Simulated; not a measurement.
# Se4Rh2Ni, PBE +U: a self-consistent calculation at fixed positions

Program: an electronic-structure code (development build), plane waves with its own PAW datasets. The cell matches entry 4344329 of the Crystallography Open Database, at 0.967 times its volume per atom.

## Input

Lengths are in Å, energies in eV and positions fractional. Keys for the starting density, mixing and convergence are left out.

```yaml
crystal:
  lattice:
    - [6.08967403, 1.80401279, 0.0]
    - [6.08967403, -1.80401279, 0.0]
    - [2.95047129, 0.0, -5.46589524]
  atoms:
    - { symbol: Se, position: [0.118, 0.118, 0.545] }
    - { symbol: Se, position: [0.882, 0.882, 0.455] }
    - { symbol: Se, position: [0.634, 0.634, 0.019] }
    - { symbol: Se, position: [0.366, 0.366, 0.981] }
    - { symbol: Rh, position: [0.734, 0.734, 0.288], spin: 1, spin_axis: [0.47501, 0.0, -0.87998] }
    - { symbol: Rh, position: [0.266, 0.266, 0.712], spin: -1, spin_axis: [0.47501, 0.0, -0.87998] }
    - { symbol: Ni, position: [0.0, 0.0, 0.0], spin: 2, spin_axis: [0.47501, 0.0, -0.87998] }
kpoints:
  mp_grid: { grid: [5, 5, 4], shift: [0.0, 0.0, 0.0] }
magnetization:
  noncollinear: true
  spin_orbit: false
scf:
  occupations: { method: fermi_dirac }
hamiltonian:
  pseudopotentials: { kind: paw }
  xc: pbe
  hubbard:
    projectors: all-electron-ortho-atomic
    sites:
      - { species: Ni, l: d, u_eff: 4.3 }
      - { species: Rh, l: d, u_eff: 1.29 }
total_charge: -1
basis:
  ecutwfc: 420
```

## Result

- Free energy: -40505.9800 eV per cell, -5786.5686 eV per atom (its zero depends on the PAW datasets)
- Energy extrapolated to zero smearing: -40505.9372 eV per cell
- Valence electrons: 117
- k-points at the start of the run: 55
- Spin: spinor wavefunctions
- Total spin moment of the cell: about (0.5, 0.0, -0.8) μB

Electrons near each atom are the smooth valence density's integral over a sphere (radii in Å: Se 1.40, Rh 1.40, Ni 1.38). The spheres may overlap, only waves up to 11 Å⁻¹ are summed, and the values aren't ionic charges. The spin moments are the program's own, under a smooth weight round each atom that overlaps its neighbours', so an atom can show some of a neighbour's spin and they needn't add up to the total.

| Atom | Electrons | Spin moment (x, y, z), μB |
|---|---|---|
| Se 1 | 15.38 | 0.02, 0.00, -0.04 |
| Se 2 | 15.38 | 0.02, 0.00, -0.04 |
| Se 3 | 15.30 | 0.02, 0.00, -0.03 |
| Se 4 | 15.30 | 0.02, 0.00, -0.03 |
| Rh 5 | 16.71 | 0.00, 0.00, -0.01 |
| Rh 6 | 16.71 | 0.00, 0.00, -0.01 |
| Ni 7 | 17.86 | 0.34, 0.00, -0.64 |

Eigenvalues of the Hubbard occupation matrices (spin and orbital together):

- Rh 5 4d: 0.64 0.65 0.65 0.66 0.95 0.96 0.96 0.96 0.96 0.97
- Rh 6 4d: 0.64 0.65 0.65 0.66 0.95 0.96 0.96 0.96 0.96 0.97
- Ni 7 3d: 0.36 0.81 0.93 0.96 0.97 0.97 0.97 0.98 0.98 0.98

Long-wave Fourier components of the smooth valence density, as its integral over the cell times exp(-iG·r), in electrons:

| h k l | d, Å | Re | Im |
|---|---|---|---|
| 0 0 1 | 5.466 | 10.4 | 0.00 |
| 1 1 0 | 5.359 | -12.9 | 0.00 |
| 1 1 1 | 5.281 | 16.3 | 0.00 |
| 0 1 0 | 3.420 | 13.7 | 0.00 |
| 1 0 0 | 3.420 | 13.7 | 0.00 |
| 1 1 -1 | 3.151 | 15.6 | 0.00 |
| 0 1 1 | 3.119 | 11.5 | 0.00 |
| 1 0 1 | 3.119 | 11.5 | 0.00 |
| 1 1 2 | 3.103 | 17.3 | 0.00 |
| 2 2 1 | 3.044 | 18.4 | 0.00 |
| 0 0 2 | 2.733 | 32.5 | 0.00 |
| 0 1 -1 | 2.720 | -39.0 | 0.00 |
| 1 0 -1 | 2.720 | -39.0 | 0.00 |
| 2 2 0 | 2.679 | -8.60 | 0.00 |

This state isn't known to be the ground state.
